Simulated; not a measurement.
# Pd2LaMg3, PBE: a self-consistent calculation at fixed positions

Program: an electronic-structure code (development build), plane waves with its own PAW datasets. The cell is a known structure type with other elements put in, then strained and with its atoms displaced. It was generated, and needn't be a real material.

## Input

Lengths are in Å, energies in eV and positions fractional. Keys for the starting density, mixing and convergence are left out.

```yaml
crystal:
  lattice:
    - [2.725396, 4.881022, 0.018561]
    - [-2.604988, 4.811505, -0.048002]
    - [0.051642, -0.013187, 4.189534]
  atoms:
    - { symbol: Pd, position: [0.373307, 0.361271, 0.017945] }
    - { symbol: Pd, position: [0.640785, 0.670217, 0.055041] }
    - { symbol: La, position: [0.004439, 0.013301, 0.980951] }
    - { symbol: Mg, position: [0.478473, 0.506061, 0.538905] }
    - { symbol: Mg, position: [0.456891, 0.024183, 0.58356] }
    - { symbol: Mg, position: [0.003115, 0.491939, 0.460883] }
kpoints:
  mp_grid: { grid: [4, 4, 4], shift: [0.0, 0.0, 0.0] }
magnetization:
  spin_polarized: false
scf:
  occupations: { method: fermi_dirac, width: 0.1456 }
  lower_state_search: "off"
hamiltonian:
  pseudopotentials: { kind: paw }
  xc: pbe
basis:
  ecutwfc: 420
```

## Result

- Free energy: -25968.6593 eV per cell, -4328.1099 eV per atom (its zero depends on the PAW datasets)
- Energy extrapolated to zero smearing: -25968.5612 eV per cell
- Valence electrons: 77
- k-points at the start of the run: 36
- Spin: not polarised

Electrons near each atom are the smooth valence density's integral over a sphere (radii in Å: Pd 1.40, La 1.40, Mg 1.40). The spheres may overlap, only waves up to 11 Å⁻¹ are summed, and the values aren't ionic charges.

| Atom | Electrons |
|---|---|
| Pd 1 | 17.58 |
| Pd 2 | 17.50 |
| La 3 | 8.31 |
| Mg 4 | 9.57 |
| Mg 5 | 9.42 |
| Mg 6 | 9.35 |

Long-wave Fourier components of the smooth valence density, as its integral over the cell times exp(-iG·r), in electrons:

| h k l | d, Å | Re | Im |
|---|---|---|---|
| 1 1 0 | 4.845 | -8.47 | -0.24 |
| 1 0 0 | 4.720 | -21.0 | -2.90 |
| 0 1 0 | 4.619 | -18.3 | -0.31 |
| 0 0 1 | 4.189 | 11.1 | -1.67 |
| 1 1 -1 | 3.179 | 7.41 | -0.84 |
| 1 0 1 | 3.163 | -1.90 | -0.09 |
| 1 1 1 | 3.158 | 2.91 | 3.30 |
| 0 1 -1 | 3.142 | -4.10 | -5.46 |
| 1 0 -1 | 3.104 | -8.71 | 5.87 |
| 0 1 1 | 3.065 | 1.89 | 8.27 |
| 2 1 0 | 2.794 | 15.3 | -3.16 |
| 1 2 0 | 2.731 | 16.0 | -5.09 |
| 1 -1 0 | 2.664 | 17.7 | 0.19 |
| 2 2 0 | 2.422 | 5.23 | 7.32 |

This state isn't known to be the ground state.
